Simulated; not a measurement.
# Cr2O2S2, a composed functional: a self-consistent calculation at fixed positions

Program: an electronic-structure code (development build), plane waves with its own PAW datasets. The cell is a known structure type with other elements put in, then strained and with its atoms displaced. It was generated, and needn't be a real material.

## Input

Lengths are in Å, energies in eV and positions fractional. Keys for the starting density, mixing and convergence are left out.

```yaml
crystal:
  lattice:
    - [3.571709, -0.067315, -0.060818]
    - [-0.056319, 2.951687, -0.108099]
    - [-0.131618, -0.279613, 7.845205]
  atoms:
    - { symbol: Cr, position: [0.251126, 0.251445, 0.10302] }
    - { symbol: Cr, position: [0.758977, 0.726389, 0.893538] }
    - { symbol: O, position: [0.257176, 0.762749, 0.959375] }
    - { symbol: O, position: [0.76809, 0.24806, 0.038903] }
    - { symbol: S, position: [0.255001, 0.783418, 0.31726] }
    - { symbol: S, position: [0.7374, 0.209242, 0.676115] }
kpoints:
  mp_grid: { grid: [3, 4, 1], shift: [0, 0, 0] }
magnetization:
  spin_polarized: false
scf:
  occupations: { method: fermi_dirac }
hamiltonian:
  pseudopotentials: { kind: paw }
  xc:
    exchange: hjs_pbesol
    correlation: pbesol
    exx: { coeff: 0.311, omega: 0.231 }
basis:
  ecutwfc: 420
```

## Result

The hybrid ran on the mesh above. Its free energy and density were then corrected to a 5×6×3 mesh, by adding the change that a PBEsol run showed between the two meshes.

- Free energy: -9623.3281 eV per cell, -1603.8880 eV per atom (its zero depends on the PAW datasets)
- Valence electrons: 52
- k-points at the start of the run: 7
- Spin: not polarised

Electrons near each atom are the smooth valence density's integral over a sphere (radii in Å: Cr 1.40, O 0.95, S 1.32). The spheres may overlap, only waves up to 11 Å⁻¹ are summed, and the values aren't ionic charges.

| Atom | Electrons |
|---|---|
| Cr 1 | 15.19 |
| Cr 2 | 15.01 |
| O 3 | 5.98 |
| O 4 | 5.98 |
| S 5 | 5.32 |
| S 6 | 5.30 |

Long-wave Fourier components of the smooth valence density, as its integral over the cell times exp(-iG·r), in electrons:

| h k l | d, Å | Re | Im |
|---|---|---|---|
| 0 0 1 | 7.826 | 27.0 | 0.18 |
| 0 0 2 | 3.913 | 9.42 | 0.02 |
| 1 0 0 | 3.568 | 0.49 | -0.04 |
| 1 0 -1 | 3.292 | 15.9 | -0.33 |
| 1 0 1 | 3.204 | -13.9 | -0.17 |
| 0 1 0 | 2.944 | 0.09 | -0.09 |
| 0 1 -1 | 2.825 | 7.62 | 0.47 |
| 0 1 1 | 2.692 | -9.85 | -0.74 |
| 1 0 -2 | 2.685 | 10.2 | -0.49 |
| 0 0 3 | 2.609 | 2.78 | 0.09 |
| 1 0 2 | 2.591 | -9.09 | 0.07 |
| 0 1 -2 | 2.440 | 20.8 | 0.50 |
| 1 -1 0 | 2.317 | 4.97 | -1.23 |
| 0 1 2 | 2.274 | -20.2 | -1.42 |

This state isn't known to be the ground state.
